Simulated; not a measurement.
# O6Pb4Br6C2Cl2, r2SCAN: a self-consistent calculation at fixed positions

Program: an electronic-structure code (development build), plane waves with its own PAW datasets. The cell is a stack of two films. It was generated, and needn't be a real material.

## Input

Lengths are in Å, energies in eV and positions fractional. Keys for the starting density, mixing and convergence are left out.

```yaml
crystal:
  lattice:
    - [4.022419, 0.002417, -0.001929]
    - [0.297234, -9.446808, 0.074307]
    - [-0.006164, -0.102139, 13.143216]
  atoms:
    - { symbol: O, position: [0.777325, 0.803596, 0.446913] }
    - { symbol: O, position: [0.268773, 0.673128, 0.481342] }
    - { symbol: Pb, position: [0.241757, 0.890722, 0.403719] }
    - { symbol: Pb, position: [0.778665, 0.587874, 0.533084] }
    - { symbol: Br, position: [0.274381, 0.045459, 0.55994] }
    - { symbol: Br, position: [0.768488, 0.432887, 0.361447] }
    - { symbol: Br, position: [0.752549, 0.085739, 0.305808] }
    - { symbol: Br, position: [0.774534, 0.049039, 0.033017] }
    - { symbol: Br, position: [0.268579, 0.747373, 0.22528] }
    - { symbol: Br, position: [0.278625, 0.3696, 0.103618] }
    - { symbol: C, position: [0.857384, 0.983043, 0.75638] }
    - { symbol: C, position: [0.554346, 0.992569, 0.837476] }
    - { symbol: Cl, position: [0.48294, 0.376878, 0.733964] }
    - { symbol: Cl, position: [0.944613, 0.616156, 0.867997] }
    - { symbol: O, position: [0.975849, 0.101524, 0.737192] }
    - { symbol: O, position: [0.892412, 0.867088, 0.700158] }
    - { symbol: O, position: [0.4121, 0.877452, 0.856751] }
    - { symbol: O, position: [0.522146, 0.10916, 0.902861] }
    - { symbol: Pb, position: [0.95989, 0.268262, 0.888077] }
    - { symbol: Pb, position: [0.420469, 0.692075, 0.702383] }
kpoints:
  mp_grid: { grid: [5, 2, 2], shift: [0.0, 0.0, 0.0] }
magnetization:
  spin_polarized: false
scf:
  occupations: { method: gaussian, width: 0.0544 }
  lower_state_search: "off"
hamiltonian:
  pseudopotentials: { kind: paw }
  xc: r2scan
basis:
  ecutwfc: 500
```

## Result

- Free energy: -70517.0065 eV per cell, -3525.8503 eV per atom (its zero depends on the PAW datasets)
- Energy extrapolated to zero smearing: -70516.9909 eV per cell
- Valence electrons: 156
- k-points at the start of the run: 12
- Spin: not polarised

Electrons near each atom are the smooth valence density's integral over a sphere (radii in Å: O 0.95, Pb 1.40, Br 1.40, C 1.06, Cl 1.28). The spheres may overlap, only waves up to 11 Å⁻¹ are summed, and the values aren't ionic charges.

| Atom | Electrons |
|---|---|
| O 1 | 5.58 |
| O 2 | 5.57 |
| Pb 3 | 11.94 |
| Pb 4 | 12.01 |
| Br 5 | 6.05 |
| Br 6 | 5.92 |
| Br 7 | 5.93 |
| Br 8 | 5.94 |
| Br 9 | 5.91 |
| Br 10 | 5.86 |
| C 11 | 5.21 |
| C 12 | 4.95 |
| Cl 13 | 6.18 |
| Cl 14 | 6.13 |
| O 15 | 5.93 |
| O 16 | 5.84 |
| O 17 | 5.86 |
| O 18 | 5.79 |
| Pb 19 | 11.77 |
| Pb 20 | 11.78 |

Long-wave Fourier components of the smooth valence density, as the integral over the cell of the density times exp(-iG·r), in electrons:

| h k l | d, Å | Re | Im |
|---|---|---|---|
| 0 0 1 | 13.142 | -17.0 | 31.2 |
| 0 1 0 | 9.446 | 14.4 | 18.6 |
| 0 1 1 | 7.728 | 6.06 | -31.3 |
| 0 1 -1 | 7.614 | 5.68 | -36.3 |
| 0 0 2 | 6.571 | -3.67 | 26.6 |
| 0 1 2 | 5.434 | -1.15 | 15.1 |
| 0 1 -2 | 5.355 | -10.3 | -12.5 |
| 0 2 0 | 4.723 | -1.36 | -4.77 |
| 0 2 1 | 4.467 | 6.18 | -1.05 |
| 0 2 -1 | 4.423 | -16.5 | 5.63 |
| 0 0 3 | 4.381 | -11.2 | -11.7 |
| 1 0 0 | 4.021 | 1.21 | 3.79 |
| 0 1 3 | 3.998 | 19.7 | -11.4 |
| 0 1 -3 | 3.951 | -3.54 | -0.80 |

This state isn't known to be the ground state.
